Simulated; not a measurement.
# Sb2Pt2, a composed functional: a self-consistent calculation at fixed positions

Program: an electronic-structure code (development build), plane waves with its own PAW datasets. The cell is a known structure type with other elements put in, then strained and with its atoms displaced. It was generated, and needn't be a real material.

## Input

Lengths are in Å, energies in eV and positions fractional. Keys for the starting density, mixing and convergence are left out.

```yaml
crystal:
  lattice:
    - [4.100974, 0.013506, 0.026116]
    - [-2.03879, 3.533689, -0.022217]
    - [0.034634, -0.014025, 5.355236]
  atoms:
    - { symbol: Sb, position: [0.330066, 0.671829, 0.259668] }
    - { symbol: Sb, position: [0.712934, 0.356607, 0.757766] }
    - { symbol: Pt, position: [0.018624, 0.017046, 0.003411] }
    - { symbol: Pt, position: [0.976114, 0.992496, 0.495187] }
kpoints:
  mp_grid: { grid: [3, 3, 2], shift: [0, 0, 0] }
magnetization:
  spin_polarized: false
scf:
  occupations: { method: fermi_dirac }
hamiltonian:
  pseudopotentials: { kind: paw }
  xc:
    exchange: pbe
    correlation: pbe
    exx: { coeff: 0.339, omega: 0.103 }
basis:
  ecutwfc: 420
```

## Result

The hybrid ran on the mesh above. Its free energy and density were then corrected to a 5×5×4 mesh, by adding the change that a PBE run showed between the two meshes.

- Free energy: -38034.5347 eV per cell, -9508.6337 eV per atom (its zero depends on the PAW datasets)
- Valence electrons: 66
- k-points at the start of the run: 10
- Spin: not polarised

Electrons near each atom are the smooth valence density's integral over a sphere (radii in Å: Sb 1.40, Pt 1.40). The spheres may overlap, only waves up to 11 Å⁻¹ are summed, and the values aren't ionic charges.

| Atom | Electrons |
|---|---|
| Sb 1 | 13.23 |
| Sb 2 | 13.22 |
| Pt 3 | 17.32 |
| Pt 4 | 17.35 |

Long-wave Fourier components of the smooth valence density, as its integral over the cell times exp(-iG·r), in electrons:

| h k l | d, Å | Re | Im |
|---|---|---|---|
| 0 0 1 | 5.355 | -0.14 | -0.78 |
| 1 0 0 | 3.559 | 17.6 | 1.40 |
| 0 1 0 | 3.540 | 13.9 | 0.23 |
| 1 -1 0 | 3.538 | 13.2 | 1.69 |
| 1 0 1 | 2.976 | -16.0 | -0.39 |
| 1 -1 1 | 2.971 | 14.3 | -3.21 |
| 0 1 -1 | 2.960 | -14.6 | -0.62 |
| 1 0 -1 | 2.952 | 16.3 | -3.62 |
| 0 1 1 | 2.946 | 14.4 | -4.30 |
| 1 -1 -1 | 2.934 | -14.0 | -0.79 |
| 0 0 2 | 2.677 | 3.61 | 1.93 |
| 1 -1 2 | 2.149 | 21.5 | -0.32 |
| 1 0 2 | 2.148 | 18.7 | -0.77 |
| 0 1 -2 | 2.141 | 21.4 | -0.42 |

This state isn't known to be the ground state.
